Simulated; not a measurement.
# Zn2Mn4O8, r2SCAN: a self-consistent calculation at fixed positions

Program: an electronic-structure code (development build), plane waves with its own PAW datasets. The cell is a known structure type with other elements put in, at an estimated volume. It was generated, and needn't be a real material.

## Input

Lengths are in Å, energies in eV and positions fractional. Keys for the starting density, mixing and convergence are left out.

```yaml
crystal:
  lattice:
    - [0.0, 4.26623205, 4.26623205]
    - [4.26623205, 0.0, 4.26623205]
    - [4.26623205, 4.26623205, 0.0]
  atoms:
    - { symbol: Zn, position: [0.0, 0.0, 0.0] }
    - { symbol: Zn, position: [0.25, 0.25, 0.25] }
    - { symbol: Mn, position: [0.625, 0.625, 0.625] }
    - { symbol: Mn, position: [0.125, 0.625, 0.625] }
    - { symbol: Mn, position: [0.625, 0.625, 0.125] }
    - { symbol: Mn, position: [0.625, 0.125, 0.625] }
    - { symbol: O, position: [0.375, 0.375, 0.375] }
    - { symbol: O, position: [0.375, 0.875, 0.875] }
    - { symbol: O, position: [0.375, 0.375, 0.875] }
    - { symbol: O, position: [0.875, 0.375, 0.875] }
    - { symbol: O, position: [0.875, 0.375, 0.375] }
    - { symbol: O, position: [0.875, 0.875, 0.875] }
    - { symbol: O, position: [0.375, 0.875, 0.375] }
    - { symbol: O, position: [0.875, 0.875, 0.375] }
kpoints:
  mp_grid: { grid: [4, 4, 4], shift: [0.0, 0.0, 0.0] }
magnetization:
  spin_polarized: false
scf:
  occupations: { method: fermi_dirac }
  lower_state_search: "off"
hamiltonian:
  pseudopotentials: { kind: paw }
  xc: r2scan
basis:
  ecutwfc: 500
```

## Result

- Free energy: -26810.5828 eV per cell, -1915.0416 eV per atom (its zero depends on the PAW datasets)
- Energy extrapolated to zero smearing: -26810.1969 eV per cell
- Valence electrons: 132
- k-points at the start of the run: 8
- Spin: not polarised

Electrons near each atom are the smooth valence density's integral over a sphere (radii in Å: Zn 1.40, Mn 1.40, O 0.95). The spheres may overlap, only waves up to 11 Å⁻¹ are summed, and the values aren't ionic charges.

| Atom | Electrons |
|---|---|
| Zn 1 | 12.58 |
| Zn 2 | 12.58 |
| Mn 3 | 14.37 |
| Mn 4 | 14.37 |
| Mn 5 | 14.37 |
| Mn 6 | 14.37 |
| O 7 | 5.65 |
| O 8 | 5.65 |
| O 9 | 5.65 |
| O 10 | 5.65 |
| O 11 | 5.65 |
| O 12 | 5.65 |
| O 13 | 5.65 |
| O 14 | 5.65 |

Long-wave Fourier components of the smooth valence density, as the integral over the cell of the density times exp(-iG·r), in electrons:

| h k l | d, Å | Re | Im |
|---|---|---|---|
| 0 0 1 | 4.926 | -7.75 | 7.75 |
| 0 1 0 | 4.926 | -7.75 | 7.75 |
| 1 0 0 | 4.926 | -7.75 | 7.75 |
| 1 1 1 | 4.926 | -7.75 | -7.75 |
| 0 1 -1 | 3.017 | 16.8 | 0.00 |
| 1 0 -1 | 3.017 | 16.8 | 0.00 |
| 1 1 2 | 3.017 | 16.8 | 0.00 |
| 1 -1 0 | 3.017 | 16.8 | 0.00 |
| 1 2 1 | 3.017 | 16.8 | 0.00 |
| 2 1 1 | 3.017 | 16.8 | 0.00 |
| 1 1 -1 | 2.573 | 20.8 | -20.8 |
| 1 2 0 | 2.573 | 20.8 | 20.8 |
| 2 1 0 | 2.573 | 20.8 | 20.8 |
| 2 2 1 | 2.573 | 20.8 | -20.8 |

This state isn't known to be the ground state. Spin polarisation was switched off, and a magnetic state may lie much lower.
